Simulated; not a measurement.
# ThPb3, PBE: a self-consistent calculation at fixed positions

Program: an electronic-structure code (development build), plane waves with its own PAW datasets. The cell is a known structure type with other elements put in, at an estimated volume. It was generated, and needn't be a real material.

## Input

Lengths are in Å, energies in eV and positions fractional. Keys for the starting density, mixing and convergence are left out.

```yaml
crystal:
  lattice:
    - [4.925515, 0.0, 0.0]
    - [0.0, 4.925515, 0.0]
    - [0.0, 0.0, 4.925515]
  atoms:
    - { symbol: Th, position: [0.0, 0.0, 0.0] }
    - { symbol: Pb, position: [0.0, 0.5, 0.5] }
    - { symbol: Pb, position: [0.5, 0.0, 0.5] }
    - { symbol: Pb, position: [0.5, 0.5, 0.0] }
kpoints:
  mp_grid: { grid: [4, 4, 4], shift: [0.0, 0.0, 0.0] }
magnetization:
  spin_polarized: false
scf:
  occupations: { method: fermi_dirac }
  lower_state_search: "off"
hamiltonian:
  pseudopotentials: { kind: paw }
  xc: pbe
basis:
  ecutwfc: 420
```

## Result

- Free energy: -48953.8345 eV per cell, -12238.4586 eV per atom (its zero depends on the PAW datasets)
- Energy extrapolated to zero smearing: -48953.7636 eV per cell
- Valence electrons: 54
- k-points at the start of the run: 10
- Spin: not polarised

Electrons near each atom are the smooth valence density's integral over a sphere (radii in Å: Th 1.40, Pb 1.40). The spheres may overlap, only waves up to 11 Å⁻¹ are summed, and the values aren't ionic charges.

| Atom | Electrons |
|---|---|
| Th 1 | 8.49 |
| Pb 2 | 12.07 |
| Pb 3 | 12.07 |
| Pb 4 | 12.07 |

Long-wave Fourier components of the smooth valence density, as its integral over the cell times exp(-iG·r), in electrons:

| h k l | d, Å | Re | Im |
|---|---|---|---|
| 0 0 1 | 4.926 | -3.26 | 0.00 |
| 0 1 0 | 4.926 | -3.26 | 0.00 |
| 1 0 0 | 4.926 | -3.26 | 0.00 |
| 0 1 1 | 3.483 | -3.77 | 0.00 |
| 0 1 -1 | 3.483 | -3.77 | 0.00 |
| 1 0 1 | 3.483 | -3.77 | 0.00 |
| 1 0 -1 | 3.483 | -3.77 | 0.00 |
| 1 1 0 | 3.483 | -3.77 | 0.00 |
| 1 -1 0 | 3.483 | -3.77 | 0.00 |
| 1 1 1 | 2.844 | 24.5 | 0.00 |
| 1 1 -1 | 2.844 | 24.5 | 0.00 |
| 1 -1 1 | 2.844 | 24.5 | 0.00 |
| 1 -1 -1 | 2.844 | 24.5 | 0.00 |
| 0 0 2 | 2.463 | 19.9 | 0.00 |

This state isn't known to be the ground state.
